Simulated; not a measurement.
# CeNi5, PBE: a self-consistent calculation at fixed positions

Program: an electronic-structure code (development build), plane waves with its own PAW datasets. The cell matches entry 1524202 of the Crystallography Open Database, at 0.975 times its volume per atom.

## Input

Lengths are in Å, energies in eV and positions fractional. Keys for the starting density, mixing and convergence are left out.

```yaml
crystal:
  lattice:
    - [4.83716488, 0.0, 0.0]
    - [-2.41858244, 4.1891097, 0.0]
    - [0.0, 0.0, 3.95975334]
  atoms:
    - { symbol: Ce, position: [0.0, 0.0, 0.0], spin: 1.0 }
    - { symbol: Ni, position: [0.3333, 0.6667, 0.0], spin: -2.0 }
    - { symbol: Ni, position: [0.6666, 0.3333, 0.0], spin: 2.0 }
    - { symbol: Ni, position: [0.5, 0.0, 0.5], spin: -2.0 }
    - { symbol: Ni, position: [0.5, 0.5, 0.5], spin: 2.0 }
    - { symbol: Ni, position: [0.0, 0.5, 0.5], spin: -2.0 }
kpoints:
  mp_grid: { grid: [4, 4, 5], shift: [0.0, 0.0, 0.5] }
magnetization:
  spin_polarized: true
scf:
  occupations: { method: fermi_dirac, width: 0.0465 }
hamiltonian:
  pseudopotentials: { kind: paw }
  xc: pbe
basis:
  ecutwfc: 420
```

## Result

- Free energy: -35776.2443 eV per cell, -5962.7074 eV per atom (its zero depends on the PAW datasets)
- Energy extrapolated to zero smearing: -35776.2222 eV per cell
- Valence electrons: 102
- k-points at the start of the run: 30
- Spin: collinear
- Total spin moment of the cell: about -0.9 μB

Electrons near each atom are the smooth valence density's integral over a sphere (radii in Å: Ce 1.40, Ni 1.38). The spheres may overlap, only waves up to 11 Å⁻¹ are summed, and the values aren't ionic charges. The spin moments are the program's own, from other spheres that don't overlap.

| Atom | Electrons | Spin moment, μB |
|---|---|---|
| Ce 1 | 9.43 | 0.19 |
| Ni 2 | 18.01 | -0.21 |
| Ni 3 | 18.01 | -0.21 |
| Ni 4 | 17.99 | -0.26 |
| Ni 5 | 17.99 | -0.26 |
| Ni 6 | 17.99 | -0.26 |

Long-wave Fourier components of the smooth valence density, as its integral over the cell times exp(-iG·r), in electrons:

| h k l | d, Å | Re | Im |
|---|---|---|---|
| 0 1 0 | 4.189 | -23.8 | 0.00 |
| 1 0 0 | 4.189 | -23.8 | 0.00 |
| 1 -1 0 | 4.189 | -23.8 | 0.00 |
| 0 0 1 | 3.960 | -8.43 | 0.00 |
| 0 1 1 | 2.878 | 4.23 | 0.00 |
| 0 1 -1 | 2.878 | 4.23 | 0.00 |
| 1 0 1 | 2.878 | 4.23 | 0.00 |
| 1 0 -1 | 2.878 | 4.23 | 0.00 |
| 1 -1 1 | 2.878 | 4.23 | 0.00 |
| 1 -1 -1 | 2.878 | 4.23 | 0.00 |
| 1 1 0 | 2.419 | 14.8 | 0.01 |
| 1 -2 0 | 2.419 | 14.8 | 0.01 |
| 2 -1 0 | 2.419 | 14.8 | 0.02 |
| 0 2 0 | 2.095 | 23.4 | 0.00 |

This state isn't known to be the ground state. An open f shell has many self-consistent states, and a run often ends in a higher one.
